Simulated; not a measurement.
# Gd4Nd2, r2SCAN +U: a self-consistent calculation at fixed positions

Program: an electronic-structure code (development build), plane waves with its own PAW datasets. The cell matches entry 1539625 of the Crystallography Open Database, at 1.006 times its volume per atom.

## Input

Lengths are in Å, energies in eV and positions fractional. Keys for the starting density, mixing and convergence are left out.

```yaml
crystal:
  lattice:
    - [4.25491088, 0.0, 0.0]
    - [-2.12745544, 3.68486103, 0.0]
    - [0.0, 0.0, 8.50982177]
  atoms:
    - { symbol: Gd, position: [0.3333, 0.6667, 0.25], spin: 7.0 }
    - { symbol: Gd, position: [0.3333, 0.6667, 0.75], spin: 7.0 }
    - { symbol: Gd, position: [0.6666, 0.3333, 0.25], spin: 7.0 }
    - { symbol: Gd, position: [0.6666, 0.3333, 0.75], spin: 7.0 }
    - { symbol: Nd, position: [0.0, 0.0, 0.0], spin: 3.0 }
    - { symbol: Nd, position: [0.0, 0.0, 0.5], spin: 3.0 }
kpoints:
  mp_grid: { grid: [5, 5, 2], shift: [0.0, 0.0, 0.5] }
magnetization:
  spin_polarized: true
scf:
  occupations: { method: fermi_dirac }
hamiltonian:
  pseudopotentials: { kind: paw }
  xc: r2scan
  hubbard:
    projectors: all-electron-ortho-atomic
    sites:
      - { species: Gd, l: f, u: 5.58, j: 0.98 }
      - { species: Nd, l: f, u: 5.38, j: 0.75 }
basis:
  ecutwfc: 500
```

## Result

- Free energy: -52065.8080 eV per cell, -8677.6347 eV per atom (its zero depends on the PAW datasets)
- Energy extrapolated to zero smearing: -52065.7253 eV per cell
- Valence electrons: 100
- k-points at the start of the run: 25 (the crystal's symmetry wasn't imposed)
- Spin: collinear
- Total spin moment of the cell: about 37.8 μB

Electrons near each atom are the smooth valence density's integral over a sphere (radii in Å: Gd 1.40, Nd 1.40). The spheres may overlap, only waves up to 11 Å⁻¹ are summed, and the values aren't ionic charges. The spin moments are the program's own, from other spheres that don't overlap.

| Atom | Electrons | Spin moment, μB |
|---|---|---|
| Gd 1 | 16.70 | 7.16 |
| Gd 2 | 16.70 | 7.16 |
| Gd 3 | 16.70 | 7.16 |
| Gd 4 | 16.70 | 7.16 |
| Nd 5 | 11.75 | 3.31 |
| Nd 6 | 11.75 | 3.31 |

Long-wave Fourier components of the smooth valence density, as its integral over the cell times exp(-iG·r), in electrons:

| h k l | d, Å | Re | Im |
|---|---|---|---|
| 0 0 2 | 4.255 | -35.0 | 0.00 |
| 0 1 0 | 3.685 | -8.19 | 0.00 |
| 1 0 0 | 3.685 | -8.20 | -0.01 |
| 1 -1 0 | 3.685 | -8.20 | -0.01 |
| 0 1 2 | 2.785 | 31.1 | 0.00 |
| 0 1 -2 | 2.785 | 31.1 | 0.00 |
| 1 0 2 | 2.785 | 31.1 | 0.01 |
| 1 0 -2 | 2.785 | 31.1 | 0.01 |
| 1 -1 2 | 2.785 | 31.1 | 0.01 |
| 1 -1 -2 | 2.785 | 31.1 | 0.01 |
| 1 1 0 | 2.127 | 35.3 | 0.01 |
| 1 -2 0 | 2.127 | 35.3 | 0.01 |
| 0 0 4 | 2.127 | 35.5 | 0.00 |
| 2 -1 0 | 2.127 | 35.3 | 0.02 |

This state isn't known to be the ground state. An open f shell has many self-consistent states, and a run often ends in a higher one.
